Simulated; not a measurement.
# Ti2Se2, a composed functional: a self-consistent calculation at fixed positions

Program: an electronic-structure code (development build), plane waves with its own PAW datasets. The cell is a known structure type with other elements put in, at an estimated volume. It was generated, and needn't be a real material.

## Input

Lengths are in Å, energies in eV and positions fractional. Keys for the starting density, mixing and convergence are left out.

```yaml
crystal:
  lattice:
    - [1.983263, 3.435111, 0.0]
    - [-1.983263, 3.435111, 0.0]
    - [0.0, 0.0, 6.473413]
  atoms:
    - { symbol: Ti, position: [0.66667, 0.66666, 0.0], spin: 1.0 }
    - { symbol: Ti, position: [0.33334, 0.33333, 0.5], spin: 1.0 }
    - { symbol: Se, position: [0.66667, 0.66666, 0.375] }
    - { symbol: Se, position: [0.33334, 0.33333, 0.875] }
kpoints:
  mp_grid: { grid: [5, 5, 3], shift: [0, 0, 0] }
magnetization:
  spin_polarized: true
scf:
  occupations: { method: fermi_dirac }
hamiltonian:
  pseudopotentials: { kind: paw }
  xc:
    exchange: pbe
    correlation: pbe
    exx: { coeff: 0.118, omega: 0.23 }
basis:
  ecutwfc: 420
```

## Result

- Free energy: -15940.4648 eV per cell, -3985.1162 eV per atom (its zero depends on the PAW datasets)
- Energy extrapolated to zero smearing: -15940.4009 eV per cell
- Valence electrons: 56
- k-points at the start of the run: 10
- Spin: collinear
- Total spin moment of the cell: about -3.9 μB

Electrons near each atom are the smooth valence density's integral over a sphere (radii in Å: Ti 1.40, Se 1.40). The spheres may overlap, only waves up to 11 Å⁻¹ are summed, and the values aren't ionic charges. The spin moments are the program's own, from other spheres that don't overlap.

| Atom | Electrons | Spin moment, μB |
|---|---|---|
| Ti 1 | 11.10 | -1.33 |
| Ti 2 | 11.10 | -1.33 |
| Se 3 | 15.43 | 0.03 |
| Se 4 | 15.43 | 0.03 |

Long-wave Fourier components of the smooth valence density, as its integral over the cell times exp(-iG·r), in electrons:

| h k l | d, Å | Re | Im |
|---|---|---|---|
| 1 1 0 | 3.435 | -19.9 | 0.00 |
| 0 1 0 | 3.435 | -19.9 | 0.00 |
| 1 0 0 | 3.435 | -19.9 | 0.00 |
| 0 0 2 | 3.237 | 15.5 | 22.9 |
| 1 1 1 | 3.034 | -13.5 | 0.69 |
| 1 1 -1 | 3.034 | 13.5 | 0.69 |
| 0 1 1 | 3.034 | 13.5 | -0.69 |
| 0 1 -1 | 3.034 | -13.5 | -0.69 |
| 1 0 1 | 3.034 | 13.5 | -0.69 |
| 1 0 -1 | 3.034 | -13.5 | -0.69 |
| 0 1 2 | 2.356 | -5.97 | -9.04 |
| 0 1 -2 | 2.356 | -5.97 | 9.04 |
| 1 0 2 | 2.356 | -5.97 | -9.04 |
| 1 0 -2 | 2.356 | -5.97 | 9.04 |

This state isn't known to be the ground state.
